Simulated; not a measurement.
# Mn2P2, PBE +U: a self-consistent calculation at fixed positions

Program: an electronic-structure code (development build), plane waves with its own PAW datasets. The cell is disordered. It was generated, and needn't be a real material.

## Input

Lengths are in Å, energies in eV and positions fractional. Keys for the starting density, mixing and convergence are left out.

```yaml
crystal:
  lattice:
    - [3.960878, -0.479082, 0.650792]
    - [-0.186727, 4.450858, 0.201735]
    - [0.025261, 0.072903, 3.879918]
  atoms:
    - { symbol: Mn, position: [0.072266, 0.918713, 0.923563] }
    - { symbol: Mn, position: [0.644475, 0.347632, 0.094403] }
    - { symbol: P, position: [0.628618, 0.862774, 0.508838] }
    - { symbol: P, position: [0.12177, 0.538019, 0.439753] }
kpoints:
  mp_grid: { grid: [5, 4, 5], shift: [0.5, 0.5, 0.5] }
magnetization:
  spin_polarized: false
scf:
  occupations: { method: gaussian, width: 0.0269 }
  lower_state_search: "off"
hamiltonian:
  pseudopotentials: { kind: paw }
  xc: pbe
  hubbard:
    projectors: all-electron-ortho-atomic
    sites: [{ species: Mn, l: d, u_eff: 2.31 }]
basis:
  ecutwfc: 420
```

## Result

- Free energy: -9300.9173 eV per cell, -2325.2293 eV per atom (its zero depends on the PAW datasets)
- Energy extrapolated to zero smearing: -9300.9166 eV per cell
- Valence electrons: 40
- k-points at the start of the run: 50
- Spin: not polarised

Electrons near each atom are the smooth valence density's integral over a sphere (radii in Å: Mn 1.40, P 1.39). The spheres may overlap, only waves up to 11 Å⁻¹ are summed, and the values aren't ionic charges.

| Atom | Electrons |
|---|---|
| Mn 1 | 14.27 |
| Mn 2 | 14.14 |
| P 3 | 4.45 |
| P 4 | 4.45 |

Eigenvalues of the Hubbard occupation matrices (for one spin):

- Mn 1 3d: 0.22 0.41 0.67 0.80 0.88
- Mn 2 3d: 0.22 0.27 0.73 0.84 0.89

Long-wave Fourier components of the smooth valence density, as the integral over the cell of the density times exp(-iG·r), in electrons:

| h k l | d, Å | Re | Im |
|---|---|---|---|
| 0 1 0 | 4.389 | 2.73 | -1.03 |
| 1 0 0 | 3.932 | 3.50 | 4.25 |
| 0 0 1 | 3.812 | 15.1 | -2.00 |
| 1 -1 0 | 3.204 | 1.44 | -16.2 |
| 0 1 1 | 3.017 | -3.58 | 4.07 |
| 1 0 1 | 3.017 | 9.27 | 10.0 |
| 0 1 -1 | 2.756 | 10.0 | -11.4 |
| 1 1 0 | 2.715 | 17.3 | 2.21 |
| 1 -1 1 | 2.552 | 1.93 | -11.4 |
| 1 0 -1 | 2.522 | -2.91 | -4.34 |
| 1 1 1 | 2.425 | 16.9 | -0.57 |
| 1 -1 -1 | 2.363 | 4.11 | -18.4 |
| 0 2 0 | 2.195 | 1.88 | 15.1 |
| 1 -2 0 | 2.067 | 8.80 | -5.14 |

This state isn't known to be the ground state. Spin polarisation was switched off, and a magnetic state may lie much lower.
